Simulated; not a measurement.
# Ba2MgTaB6, PBE: a self-consistent calculation at fixed positions

Program: an electronic-structure code (development build), plane waves with its own PAW datasets. The cell is a known structure type with other elements put in, at an estimated volume. It was generated, and needn't be a real material.

## Input

Lengths are in Å, energies in eV and positions fractional. Keys for the starting density, mixing and convergence are left out.

```yaml
crystal:
  lattice:
    - [0.0, 4.138433, 4.138433]
    - [4.138433, 0.0, 4.138433]
    - [4.138433, 4.138433, 0.0]
  atoms:
    - { symbol: Ba, position: [0.25, 0.25, 0.25] }
    - { symbol: Ba, position: [0.75, 0.75, 0.75] }
    - { symbol: Mg, position: [0.0, 0.0, 0.0] }
    - { symbol: Ta, position: [0.5, 0.5, 0.5] }
    - { symbol: B, position: [0.75, 0.25, 0.25] }
    - { symbol: B, position: [0.25, 0.75, 0.25] }
    - { symbol: B, position: [0.25, 0.75, 0.75] }
    - { symbol: B, position: [0.75, 0.25, 0.75] }
    - { symbol: B, position: [0.25, 0.25, 0.75] }
    - { symbol: B, position: [0.75, 0.75, 0.25] }
kpoints:
  mp_grid: { grid: [4, 4, 4], shift: [0.0, 0.0, 0.0] }
magnetization:
  spin_polarized: false
scf:
  occupations: { method: fermi_dirac }
  lower_state_search: "off"
hamiltonian:
  pseudopotentials: { kind: paw }
  xc: pbe
basis:
  ecutwfc: 420
```

## Result

- Free energy: -24677.1339 eV per cell, -2467.7134 eV per atom (its zero depends on the PAW datasets)
- Energy extrapolated to zero smearing: -24677.0710 eV per cell
- Valence electrons: 61
- k-points at the start of the run: 8
- Spin: not polarised

Electrons near each atom are the smooth valence density's integral over a sphere (radii in Å: Ba 1.40, Mg 1.40, Ta 1.40, B 1.15). The spheres may overlap, only waves up to 11 Å⁻¹ are summed, and the values aren't ionic charges.

| Atom | Electrons |
|---|---|
| Ba 1 | 7.59 |
| Ba 2 | 7.59 |
| Mg 3 | 10.29 |
| Ta 4 | 12.34 |
| B 5 | 2.65 |
| B 6 | 2.65 |
| B 7 | 2.65 |
| B 8 | 2.65 |
| B 9 | 2.65 |
| B 10 | 2.65 |

Long-wave Fourier components of the smooth valence density, as its integral over the cell times exp(-iG·r), in electrons:

| h k l | d, Å | Re | Im |
|---|---|---|---|
| 0 0 1 | 4.779 | -1.31 | 0.00 |
| 0 1 0 | 4.779 | -1.31 | 0.00 |
| 1 0 0 | 4.779 | -1.31 | 0.00 |
| 1 1 1 | 4.779 | -1.31 | 0.00 |
| 0 1 1 | 4.138 | 10.0 | 0.00 |
| 1 0 1 | 4.138 | 10.0 | 0.00 |
| 1 1 0 | 4.138 | 10.0 | 0.00 |
| 0 1 -1 | 2.926 | 17.6 | 0.00 |
| 1 0 -1 | 2.926 | 17.6 | 0.00 |
| 1 1 2 | 2.926 | 17.6 | 0.00 |
| 1 2 1 | 2.926 | 17.6 | 0.00 |
| 1 -1 0 | 2.926 | 17.6 | 0.00 |
| 2 1 1 | 2.926 | 17.6 | 0.00 |
| 0 1 2 | 2.496 | 1.39 | 0.00 |

This state isn't known to be the ground state.
